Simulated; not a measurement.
# Sc4As4Ti2Te2Br2, PBE: a self-consistent calculation at fixed positions

Program: an electronic-structure code (development build), plane waves with its own PAW datasets. The cell is a stack of two films. It was generated, and needn't be a real material.

## Input

Lengths are in Å, energies in eV and positions fractional. Keys for the starting density, mixing and convergence are left out.

```yaml
crystal:
  lattice:
    - [4.860812, 0.050553, 0.020477]
    - [-0.040497, -3.974874, -0.01478]
    - [0.075336, 0.067875, 17.774809]
  atoms:
    - { symbol: Sc, position: [0.046843, 0.985552, 0.063342] }
    - { symbol: Sc, position: [0.526483, 0.46607, 0.173225] }
    - { symbol: Sc, position: [0.052989, 0.96995, 0.306902] }
    - { symbol: Sc, position: [0.533533, 0.44121, 0.422856] }
    - { symbol: As, position: [0.518038, 0.984669, 0.059032] }
    - { symbol: As, position: [0.031565, 0.507765, 0.184808] }
    - { symbol: As, position: [0.535358, 0.945467, 0.298331] }
    - { symbol: As, position: [0.074552, 0.479749, 0.415616] }
    - { symbol: Ti, position: [0.237933, 0.666388, 0.783821] }
    - { symbol: Ti, position: [0.766214, 0.131518, 0.674444] }
    - { symbol: Te, position: [0.280669, 0.191624, 0.708007] }
    - { symbol: Te, position: [0.777046, 0.681029, 0.754916] }
    - { symbol: Br, position: [0.246344, 0.133684, 0.886179] }
    - { symbol: Br, position: [0.782001, 0.698714, 0.576242] }
kpoints:
  mp_grid: { grid: [4, 5, 1], shift: [0.5, 0.0, 0.0] }
magnetization:
  spin_polarized: false
scf:
  occupations: { method: fermi_dirac }
  lower_state_search: "off"
hamiltonian:
  pseudopotentials: { kind: paw }
  xc: pbe
basis:
  ecutwfc: 420
```

## Result

- Free energy: -52498.0120 eV per cell, -3749.8580 eV per atom (its zero depends on the PAW datasets)
- Energy extrapolated to zero smearing: -52497.8336 eV per cell
- Valence electrons: 174
- k-points at the start of the run: 10
- Spin: not polarised

Electrons near each atom are the smooth valence density's integral over a sphere (radii in Å: Sc 1.40, As 1.40, Ti 1.40, Te 1.40, Br 1.40). The spheres may overlap, only waves up to 11 Å⁻¹ are summed, and the values aren't ionic charges.

| Atom | Electrons |
|---|---|
| Sc 1 | 9.65 |
| Sc 2 | 9.68 |
| Sc 3 | 9.74 |
| Sc 4 | 9.67 |
| As 5 | 14.32 |
| As 6 | 14.32 |
| As 7 | 14.31 |
| As 8 | 14.37 |
| Ti 9 | 11.64 |
| Ti 10 | 11.57 |
| Te 11 | 14.71 |
| Te 12 | 14.74 |
| Br 13 | 6.10 |
| Br 14 | 6.15 |

Long-wave Fourier components of the smooth valence density, as its integral over the cell times exp(-iG·r), in electrons:

| h k l | d, Å | Re | Im |
|---|---|---|---|
| 0 0 1 | 17.774 | -3.28 | -8.95 |
| 0 0 2 | 8.887 | -44.5 | -9.99 |
| 0 0 3 | 5.925 | 14.2 | -47.8 |
| 1 0 0 | 4.860 | 0.76 | -6.27 |
| 1 0 1 | 4.698 | -7.63 | -6.48 |
| 1 0 -1 | 4.678 | -3.36 | -9.95 |
| 0 0 4 | 4.444 | 8.20 | 5.85 |
| 1 0 2 | 4.279 | 11.7 | 3.54 |
| 1 0 -2 | 4.249 | -17.7 | -0.46 |
| 0 1 0 | 3.974 | 2.27 | 3.65 |
| 0 1 -1 | 3.885 | 17.3 | 1.72 |
| 0 1 1 | 3.872 | 19.9 | 8.09 |
| 1 0 3 | 3.773 | -16.5 | 6.39 |
| 1 0 -3 | 3.742 | -2.03 | 6.95 |

This state isn't known to be the ground state.
